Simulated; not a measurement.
# Tl4O8C4, a composed functional: a self-consistent calculation at fixed positions

Program: an electronic-structure code (development build), plane waves with its own PAW datasets. The cell is strained, with displaced atoms. It was generated, and needn't be a real material.

## Input

Lengths are in Å, energies in eV and positions fractional. Keys for the starting density, mixing and convergence are left out.

```yaml
crystal:
  lattice:
    - [6.588206, 0.020724, -0.203018]
    - [0.018299, 5.866688, -0.081451]
    - [-1.265087, -0.095053, 6.340443]
  atoms:
    - { symbol: Tl, position: [0.178652, 0.064223, 0.332365] }
    - { symbol: Tl, position: [0.804935, 0.560921, 0.16581] }
    - { symbol: Tl, position: [0.814977, 0.937272, 0.667953] }
    - { symbol: Tl, position: [0.172373, 0.442599, 0.821298] }
    - { symbol: O, position: [0.229085, 0.929314, 0.928776] }
    - { symbol: O, position: [0.757504, 0.415888, 0.55904] }
    - { symbol: O, position: [0.772237, 0.074134, 0.073542] }
    - { symbol: O, position: [0.236796, 0.577744, 0.443096] }
    - { symbol: O, position: [0.520604, 0.750677, 0.857068] }
    - { symbol: O, position: [0.486396, 0.242938, 0.634222] }
    - { symbol: O, position: [0.480696, 0.252529, 0.134795] }
    - { symbol: O, position: [0.524654, 0.76536, 0.360615] }
    - { symbol: C, position: [0.437486, 0.902451, 0.941419] }
    - { symbol: C, position: [0.569506, 0.405251, 0.552099] }
    - { symbol: C, position: [0.573285, 0.08485, 0.063494] }
    - { symbol: C, position: [0.43132, 0.59583, 0.437083] }
kpoints:
  mp_grid: { grid: [3, 3, 3], shift: [0.0, 0.0, 0.5] }
magnetization:
  spin_polarized: false
scf:
  occupations: { method: fermi_dirac }
  lower_state_search: "off"
hamiltonian:
  pseudopotentials: { kind: paw }
  xc: { exchange: { slater: 0.89, b88: 0.11 }, correlation: pbesol }
basis:
  ecutwfc: 420
```

## Result

- Free energy: -49823.6772 eV per cell, -3113.9798 eV per atom (its zero depends on the PAW datasets)
- Energy extrapolated to zero smearing: -49823.6772 eV per cell
- Valence electrons: 116
- k-points at the start of the run: 14
- Spin: not polarised

Electrons near each atom are the smooth valence density's integral over a sphere (radii in Å: Tl 1.40, O 0.95, C 1.06). The spheres may overlap, only waves up to 11 Å⁻¹ are summed, and the values aren't ionic charges.

| Atom | Electrons |
|---|---|
| Tl 1 | 11.11 |
| Tl 2 | 11.12 |
| Tl 3 | 11.12 |
| Tl 4 | 11.10 |
| O 5 | 5.71 |
| O 6 | 5.92 |
| O 7 | 5.81 |
| O 8 | 5.80 |
| O 9 | 5.94 |
| O 10 | 5.84 |
| O 11 | 5.84 |
| O 12 | 5.76 |
| C 13 | 5.44 |
| C 14 | 5.61 |
| C 15 | 5.41 |
| C 16 | 5.14 |

Long-wave Fourier components of the smooth valence density, as its integral over the cell times exp(-iG·r), in electrons:

| h k l | d, Å | Re | Im |
|---|---|---|---|
| 1 0 0 | 6.421 | -14.4 | 1.46 |
| 0 0 1 | 6.297 | -1.10 | 0.18 |
| 0 1 0 | 5.865 | 0.93 | 0.01 |
| 1 0 -1 | 5.109 | -0.71 | -0.33 |
| 0 1 -1 | 4.353 | 9.45 | 1.14 |
| 1 1 0 | 4.331 | -3.00 | -0.59 |
| 1 -1 0 | 4.330 | 3.12 | 0.57 |
| 0 1 1 | 4.233 | 8.14 | 0.11 |
| 1 0 1 | 4.061 | 1.50 | 1.51 |
| 1 1 -1 | 3.897 | 5.30 | -0.26 |
| 1 -1 -1 | 3.809 | 5.54 | 1.05 |
| 1 -1 1 | 3.367 | -24.7 | -1.86 |
| 1 1 1 | 3.311 | -25.5 | -1.61 |
| 2 0 0 | 3.211 | -13.8 | -2.93 |

This state isn't known to be the ground state.
